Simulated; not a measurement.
# Ta2O7SrLi2, BLYP: a self-consistent calculation at fixed positions

Program: an electronic-structure code (development build), plane waves with its own PAW datasets. The cell is disordered. It was generated, and needn't be a real material.

## Input

Lengths are in Å, energies in eV and positions fractional. Keys for the starting density, mixing and convergence are left out.

```yaml
crystal:
  lattice:
    - [5.539986, 0.571633, -0.193977]
    - [-0.488129, 4.850059, 1.285495]
    - [-0.226364, -0.134018, 5.798147]
  atoms:
    - { symbol: Ta, position: [0.130562, 0.856728, 0.039736] }
    - { symbol: Ta, position: [0.489986, 0.23212, 0.21574] }
    - { symbol: O, position: [0.543422, 0.341493, 0.592947] }
    - { symbol: O, position: [0.473184, 0.049142, 0.836539] }
    - { symbol: O, position: [0.702297, 0.646474, 0.546138] }
    - { symbol: O, position: [0.919319, 0.869154, 0.380896] }
    - { symbol: O, position: [0.740615, 0.986869, 0.566796] }
    - { symbol: O, position: [0.425242, 0.766056, 0.4098] }
    - { symbol: Sr, position: [0.064162, 0.352975, 0.520127] }
    - { symbol: O, position: [0.796523, 0.720497, 0.813773] }
    - { symbol: Li, position: [0.657137, 0.753979, 0.136485] }
    - { symbol: Li, position: [0.427847, 0.619269, 0.784006] }
kpoints:
  mp_grid: { grid: [3, 4, 3], shift: [0.5, 0.5, 0.0] }
magnetization:
  spin_polarized: false
scf:
  occupations: { method: fermi_dirac }
  lower_state_search: "off"
hamiltonian:
  pseudopotentials: { kind: paw }
  xc: blyp
total_charge: 1
basis:
  ecutwfc: 420
```

## Result

- Free energy: -27854.0693 eV per cell, -2321.1724 eV per atom (its zero depends on the PAW datasets)
- Energy extrapolated to zero smearing: -27853.9351 eV per cell
- Valence electrons: 83
- k-points at the start of the run: 18
- Spin: not polarised

Electrons near each atom are the smooth valence density's integral over a sphere (radii in Å: Ta 1.40, O 0.95, Sr 1.40, Li 1.40). The spheres may overlap, only waves up to 11 Å⁻¹ are summed, and the values aren't ionic charges.

| Atom | Electrons |
|---|---|
| Ta 1 | 10.72 |
| Ta 2 | 10.72 |
| O 3 | 5.48 |
| O 4 | 5.43 |
| O 5 | 5.49 |
| O 6 | 5.50 |
| O 7 | 5.46 |
| O 8 | 5.49 |
| Sr 9 | 8.04 |
| O 10 | 5.48 |
| Li 11 | 3.23 |
| Li 12 | 3.15 |

Long-wave Fourier components of the smooth valence density, as its integral over the cell times exp(-iG·r), in electrons:

| h k l | d, Å | Re | Im |
|---|---|---|---|
| 0 0 1 | 5.623 | -11.7 | -1.27 |
| 1 0 0 | 5.556 | -11.1 | 6.36 |
| 0 1 0 | 4.898 | 8.63 | 9.31 |
| 0 1 1 | 4.221 | 5.90 | 1.04 |
| 1 0 -1 | 4.113 | 8.35 | -11.2 |
| 1 0 1 | 3.809 | -5.72 | -11.6 |
| 1 1 0 | 3.696 | -4.84 | 9.26 |
| 1 -1 0 | 3.653 | 7.34 | -10.3 |
| 1 -1 -1 | 3.440 | -1.04 | -16.3 |
| 0 1 -1 | 3.325 | 9.14 | 7.28 |
| 1 1 1 | 3.287 | 8.24 | -5.51 |
| 1 1 -1 | 2.922 | -0.76 | 7.44 |
| 0 0 2 | 2.812 | 7.26 | -1.87 |
| 1 -1 1 | 2.788 | -8.15 | -12.4 |

This state isn't known to be the ground state.
